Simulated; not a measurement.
# SnRb2F6, r2SCAN: a self-consistent calculation at fixed positions

Program: an electronic-structure code (development build), plane waves with its own PAW datasets. The cell is a known structure type with other elements put in, then strained and with its atoms displaced. It was generated, and needn't be a real material.

## Input

Lengths are in Å, energies in eV and positions fractional. Keys for the starting density, mixing and convergence are left out.

```yaml
crystal:
  lattice:
    - [0.099519, 4.589884, 4.298516]
    - [4.790298, 0.140414, 4.257621]
    - [4.847826, 4.606517, 0.082886]
  atoms:
    - { symbol: Sn, position: [0.006423, 0.019622, 0.99836] }
    - { symbol: Rb, position: [0.270857, 0.212939, 0.278553] }
    - { symbol: Rb, position: [0.800897, 0.736383, 0.733344] }
    - { symbol: F, position: [0.763435, 0.227385, 0.200766] }
    - { symbol: F, position: [0.215656, 0.804833, 0.197776] }
    - { symbol: F, position: [0.262179, 0.795158, 0.791414] }
    - { symbol: F, position: [0.779741, 0.219458, 0.786356] }
    - { symbol: F, position: [0.204776, 0.221485, 0.80122] }
    - { symbol: F, position: [0.85728, 0.792094, 0.150442] }
kpoints:
  mp_grid: { grid: [4, 4, 4], shift: [0.5, 0.5, 0.0] }
magnetization:
  spin_polarized: false
scf:
  occupations: { method: fermi_dirac }
  lower_state_search: "off"
hamiltonian:
  pseudopotentials: { kind: paw }
  xc: r2scan
basis:
  ecutwfc: 500
```

## Result

- Free energy: -17458.9064 eV per cell, -1939.8785 eV per atom (its zero depends on the PAW datasets)
- Energy extrapolated to zero smearing: -17458.9064 eV per cell
- Valence electrons: 74
- k-points at the start of the run: 32
- Spin: not polarised

Electrons near each atom are the smooth valence density's integral over a sphere (radii in Å: Sn 1.40, Rb 1.40, F 0.96). The spheres may overlap, only waves up to 11 Å⁻¹ are summed, and the values aren't ionic charges.

| Atom | Electrons |
|---|---|
| Sn 1 | 14.75 |
| Rb 2 | 7.44 |
| Rb 3 | 7.44 |
| F 4 | 6.77 |
| F 5 | 6.83 |
| F 6 | 6.75 |
| F 7 | 6.76 |
| F 8 | 6.93 |
| F 9 | 7.00 |

Long-wave Fourier components of the smooth valence density, as its integral over the cell times exp(-iG·r), in electrons:

| h k l | d, Å | Re | Im |
|---|---|---|---|
| 1 1 1 | 5.313 | 22.5 | -2.65 |
| 0 0 1 | 5.177 | 22.3 | 1.44 |
| 1 0 0 | 5.170 | 20.7 | -1.88 |
| 0 1 0 | 5.100 | 20.8 | -1.74 |
| 0 1 1 | 4.767 | 12.1 | -1.14 |
| 1 0 1 | 4.525 | 12.4 | 0.86 |
| 1 1 0 | 4.235 | 14.0 | -1.27 |
| 1 1 2 | 3.338 | 10.6 | -1.33 |
| 1 -1 0 | 3.228 | 6.39 | -5.24 |
| 1 2 1 | 3.180 | 9.65 | 0.23 |
| 1 0 -1 | 3.153 | 11.1 | 0.95 |
| 2 1 1 | 3.136 | 7.59 | -4.16 |
| 0 1 -1 | 3.050 | 9.49 | 2.34 |
| 1 2 2 | 2.869 | 0.31 | -0.60 |

This state isn't known to be the ground state.
